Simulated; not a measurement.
# O8S2Hg2, PBE: a self-consistent calculation at fixed positions

Program: an electronic-structure code (development build), plane waves with its own PAW datasets. The cell matches entry 8103528 of the Crystallography Open Database, at 1.036 times its volume per atom.

## Input

Lengths are in Å, energies in eV and positions fractional. Keys for the starting density, mixing and convergence are left out.

```yaml
crystal:
  lattice:
    - [4.833999, 0.0, 0.0]
    - [0.0, 4.868398, 0.0]
    - [0.0, 0.0, 6.649164]
  atoms:
    - { symbol: O, position: [0.7124, 0.0393, 0.0] }
    - { symbol: O, position: [0.2876, 0.5393, 0.5] }
    - { symbol: S, position: [0.6745, 0.7444, 0.0] }
    - { symbol: S, position: [0.3255, 0.2444, 0.5] }
    - { symbol: O, position: [0.8104, 0.6061, 0.1791] }
    - { symbol: O, position: [0.8104, 0.6061, 0.8209] }
    - { symbol: O, position: [0.1896, 0.1061, 0.6791] }
    - { symbol: O, position: [0.1896, 0.1061, 0.3209] }
    - { symbol: Hg, position: [0.17242, 0.25, 0.0] }
    - { symbol: Hg, position: [0.82758, 0.75, 0.5] }
    - { symbol: O, position: [0.3709, 0.682, 0.0] }
    - { symbol: O, position: [0.6291, 0.182, 0.5] }
kpoints:
  mp_grid: { grid: [4, 4, 3], shift: [0.0, 0.0, 0.5] }
magnetization:
  spin_polarized: false
scf:
  occupations: { method: fermi_dirac }
  lower_state_search: "off"
hamiltonian:
  pseudopotentials: { kind: paw }
  xc: pbe
basis:
  ecutwfc: 420
```

## Result

- Free energy: -33962.4339 eV per cell, -2830.2028 eV per atom (its zero depends on the PAW datasets)
- Energy extrapolated to zero smearing: -33962.4339 eV per cell
- Valence electrons: 100
- k-points at the start of the run: 18
- Spin: not polarised

Electrons near each atom are the smooth valence density's integral over a sphere (radii in Å: O 0.95, S 1.32, Hg 1.40). The spheres may overlap, only waves up to 11 Å⁻¹ are summed, and the values aren't ionic charges.

| Atom | Electrons |
|---|---|
| O 1 | 5.95 |
| O 2 | 5.95 |
| S 3 | 9.85 |
| S 4 | 9.85 |
| O 5 | 5.87 |
| O 6 | 5.87 |
| O 7 | 5.87 |
| O 8 | 5.87 |
| Hg 9 | 18.34 |
| Hg 10 | 18.34 |
| O 11 | 5.88 |
| O 12 | 5.88 |

Long-wave Fourier components of the smooth valence density, as its integral over the cell times exp(-iG·r), in electrons:

| h k l | d, Å | Re | Im |
|---|---|---|---|
| 1 0 0 | 4.834 | 9.62 | 0.00 |
| 0 1 1 | 3.928 | -1.47 | -11.0 |
| 0 1 -1 | 3.928 | -1.47 | -11.0 |
| 1 0 1 | 3.910 | 0.00 | -9.78 |
| 1 0 -1 | 3.910 | 0.00 | -9.78 |
| 1 1 0 | 3.430 | -31.4 | -2.23 |
| 1 -1 0 | 3.430 | 31.4 | -2.23 |
| 0 0 2 | 3.325 | 39.0 | 0.00 |
| 1 1 1 | 3.049 | -1.70 | -17.3 |
| 1 1 -1 | 3.049 | -1.70 | -17.3 |
| 1 -1 1 | 3.049 | -1.70 | 17.3 |
| 1 -1 -1 | 3.049 | -1.70 | 17.3 |
| 1 0 2 | 2.739 | -2.56 | 0.00 |
| 1 0 -2 | 2.739 | -2.56 | 0.00 |

This state isn't known to be the ground state.
